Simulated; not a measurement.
# CsClO3, a composed functional: a self-consistent calculation at fixed positions

Program: an electronic-structure code (development build), plane waves with its own PAW datasets. The cell is a slab in vacuum. It was generated, and needn't be a real material.

## Input

Lengths are in Å, energies in eV and positions fractional. Keys for the starting density, mixing and convergence are left out.

```yaml
crystal:
  lattice:
    - [4.616587, 0.0, 0.0]
    - [0.100354, -4.654267, 0.0]
    - [0.0, 0.0, 21.41312855]
  atoms:
    - { symbol: Cs, position: [0.020565, 0.01776, 0.50080808] }
    - { symbol: Cl, position: [0.506354, 0.494817, 0.60304726] }
    - { symbol: O, position: [0.54341, 0.545888, 0.53383308] }
    - { symbol: O, position: [0.523757, 0.144641, 0.39706316] }
    - { symbol: O, position: [0.159129, 0.526489, 0.39695274] }
kpoints:
  mp_grid: { grid: [4, 4, 1], shift: [0.5, 0.0, 0.0] }
magnetization:
  spin_polarized: false
scf:
  occupations: { method: methfessel_paxton, width: 0.0197 }
  lower_state_search: "off"
hamiltonian:
  pseudopotentials: { kind: paw }
  xc:
    exchange: { pbe: { weight: 1.0, kappa: 0.661, mu: 0.1005 } }
    correlation: pbe
efield:
  axis: 3
  dipole_correction: true
basis:
  ecutwfc: 420
```

## Result

- Free energy: -8261.8703 eV per cell, -1652.3741 eV per atom (its zero depends on the PAW datasets)
- Energy extrapolated to zero smearing: -8261.8698 eV per cell
- Valence electrons: 34
- k-points at the start of the run: 8
- Spin: not polarised

Electrons near each atom are the smooth valence density's integral over a sphere (radii in Å: Cs 1.40, Cl 1.28, O 0.95). The spheres may overlap, only waves up to 11 Å⁻¹ are summed, and the values aren't ionic charges.

| Atom | Electrons |
|---|---|
| Cs 1 | 6.67 |
| Cl 2 | 6.89 |
| O 3 | 5.76 |
| O 4 | 5.06 |
| O 5 | 5.06 |

Long-wave Fourier components of the smooth valence density, as its integral over the cell times exp(-iG·r), in electrons:

| h k l | d, Å | Re | Im |
|---|---|---|---|
| 0 0 1 | 21.413 | -29.6 | -1.83 |
| 0 0 2 | 10.707 | 18.3 | 2.50 |
| 0 0 3 | 7.138 | -5.32 | -1.36 |
| 0 0 4 | 5.353 | -4.21 | -1.46 |
| 0 1 0 | 4.654 | -6.80 | -2.55 |
| 1 0 0 | 4.615 | -7.23 | -2.71 |
| 0 1 1 | 4.548 | 3.06 | -1.00 |
| 0 1 -1 | 4.548 | 7.46 | 4.75 |
| 1 0 1 | 4.512 | 3.01 | -0.60 |
| 1 0 -1 | 4.512 | 8.23 | 4.65 |
| 0 0 5 | 4.283 | 7.30 | 5.04 |
| 0 1 2 | 4.268 | 2.14 | 4.62 |
| 0 1 -2 | 4.268 | -4.94 | -4.92 |
| 1 0 2 | 4.238 | 2.60 | 4.08 |

This state isn't known to be the ground state.
